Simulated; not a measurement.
# Rb2, PBE: a self-consistent calculation at fixed positions

Program: an electronic-structure code (development build), plane waves with its own PAW datasets. The system is an isolated atom, molecule or cluster in a periodic box.

## Input

Lengths are in Å, energies in eV and positions fractional. Keys for the starting density, mixing and convergence are left out.

```yaml
crystal:
  lattice:
    - [12.2847, 0.0, 0.0]
    - [0.0, 10.066695, 0.0]
    - [0.0, 0.0, 12.107462]
  atoms:
    - { symbol: Rb, position: [0.496577, 0.006306, 0.600383] }
    - { symbol: Rb, position: [0.773484, 0.366866, 0.332955] }
kpoints:
  mp_grid: { grid: [1, 1, 1], shift: [0.0, 0.0, 0.0] }
magnetization:
  spin_polarized: false
scf:
  occupations: { method: fermi_dirac }
  lower_state_search: "off"
hamiltonian:
  pseudopotentials: { kind: paw }
  xc: pbe
basis:
  ecutwfc: 420
```

## Result

- Free energy: -6533.6400 eV per cell, -3266.8200 eV per atom (its zero depends on the PAW datasets)
- Energy extrapolated to zero smearing: -6533.6126 eV per cell
- Valence electrons: 18
- k-points at the start of the run: 1
- Spin: not polarised

Electrons near each atom are the smooth valence density's integral over a sphere (radii in Å: Rb 1.40). The spheres may overlap, only waves up to 11 Å⁻¹ are summed, and the values aren't ionic charges.

| Atom | Electrons |
|---|---|
| Rb 1 | 7.42 |
| Rb 2 | 7.42 |

Long-wave Fourier components of the smooth valence density, as its integral over the cell times exp(-iG·r), in electrons:

| h k l | d, Å | Re | Im |
|---|---|---|---|
| 1 0 0 | 12.285 | -7.22 | 8.20 |
| 0 0 1 | 12.107 | -11.0 | -2.34 |
| 0 1 0 | 10.067 | 2.68 | -6.37 |
| 1 0 1 | 8.623 | 12.6 | -9.35 |
| 1 0 -1 | 8.623 | -0.93 | 1.65 |
| 1 1 0 | 7.786 | -2.68 | -5.54 |
| 1 -1 0 | 7.786 | -13.9 | -4.66 |
| 0 1 1 | 7.741 | -8.28 | 11.9 |
| 0 1 -1 | 7.741 | 1.08 | -5.64 |
| 1 1 1 | 6.549 | -1.37 | -5.59 |
| 1 1 -1 | 6.549 | 8.30 | 10.7 |
| 1 -1 1 | 6.549 | 5.62 | 3.32 |
| 1 -1 -1 | 6.549 | 12.0 | 1.38 |
| 2 0 0 | 6.142 | 0.28 | 2.21 |

This state isn't known to be the ground state.
